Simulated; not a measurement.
# Al3PbI2La4, a composed functional: a self-consistent calculation at fixed positions

Program: an electronic-structure code (development build), plane waves with its own PAW datasets. The cell is a crystal's, with a point defect. It was generated, and needn't be a real material.

## Input

Lengths are in Å, energies in eV and positions fractional. Keys for the starting density, mixing and convergence are left out.

```yaml
crystal:
  lattice:
    - [4.34983, -0.003444, 0.003911]
    - [-2.177898, 3.777923, -0.011233]
    - [0.015751, -0.043139, 17.740444]
  atoms:
    - { symbol: Al, position: [0.683233, 0.352388, 0.013098] }
    - { symbol: Al, position: [0.330357, 0.629073, 0.5081] }
    - { symbol: Pb, position: [0.656545, 0.35701, 0.488274] }
    - { symbol: Al, position: [0.335103, 0.65725, 0.987399] }
    - { symbol: I, position: [0.279489, 0.657252, 0.251173] }
    - { symbol: I, position: [0.640882, 0.29202, 0.760106] }
    - { symbol: La, position: [0.003764, 0.94568, 0.122184] }
    - { symbol: La, position: [0.982399, 0.997422, 0.603528] }
    - { symbol: La, position: [0.045957, 0.061016, 0.387066] }
    - { symbol: La, position: [0.0518, 0.032485, 0.881164] }
kpoints:
  mp_grid: { grid: [5, 5, 1], shift: [0.5, 0.0, 0.0] }
magnetization:
  spin_polarized: false
scf:
  occupations: { method: gaussian, width: 0.0955 }
  lower_state_search: "off"
hamiltonian:
  pseudopotentials: { kind: paw }
  xc: { exchange: r2scan, correlation: pbesol }
total_charge: -2
basis:
  ecutwfc: 500
```

## Result

- Free energy: -53722.6077 eV per cell, -5372.2608 eV per atom (its zero depends on the PAW datasets)
- Energy extrapolated to zero smearing: -53722.5926 eV per cell
- Valence electrons: 103
- k-points at the start of the run: 13
- Spin: not polarised

Electrons near each atom are the smooth valence density's integral over a sphere (radii in Å: Al 1.40, Pb 1.40, I 1.40, La 1.40). The spheres may overlap, only waves up to 11 Å⁻¹ are summed, and the values aren't ionic charges.

| Atom | Electrons |
|---|---|
| Al 1 | 2.33 |
| Al 2 | 2.73 |
| Pb 3 | 12.68 |
| Al 4 | 2.32 |
| I 5 | 15.24 |
| I 6 | 15.24 |
| La 7 | 8.31 |
| La 8 | 8.42 |
| La 9 | 8.44 |
| La 10 | 8.33 |

Long-wave Fourier components of the smooth valence density, as its integral over the cell times exp(-iG·r), in electrons:

| h k l | d, Å | Re | Im |
|---|---|---|---|
| 0 0 1 | 17.740 | -10.9 | -1.56 |
| 0 0 2 | 8.870 | -5.78 | 4.09 |
| 0 0 3 | 5.913 | -15.1 | -1.02 |
| 0 0 4 | 4.435 | 14.5 | -1.93 |
| 0 1 0 | 3.776 | 3.67 | -9.22 |
| 1 -1 0 | 3.772 | 1.85 | -10.7 |
| 1 0 0 | 3.767 | 5.04 | 1.32 |
| 0 1 -1 | 3.697 | -16.7 | 3.67 |
| 1 -1 1 | 3.692 | 16.9 | 5.97 |
| 0 1 1 | 3.690 | 25.5 | 11.4 |
| 1 -1 -1 | 3.686 | -15.2 | 2.49 |
| 1 0 -1 | 3.685 | 23.7 | -1.10 |
| 1 0 1 | 3.684 | -16.7 | -11.9 |
| 0 0 5 | 3.548 | -2.49 | -1.55 |

This state isn't known to be the ground state.
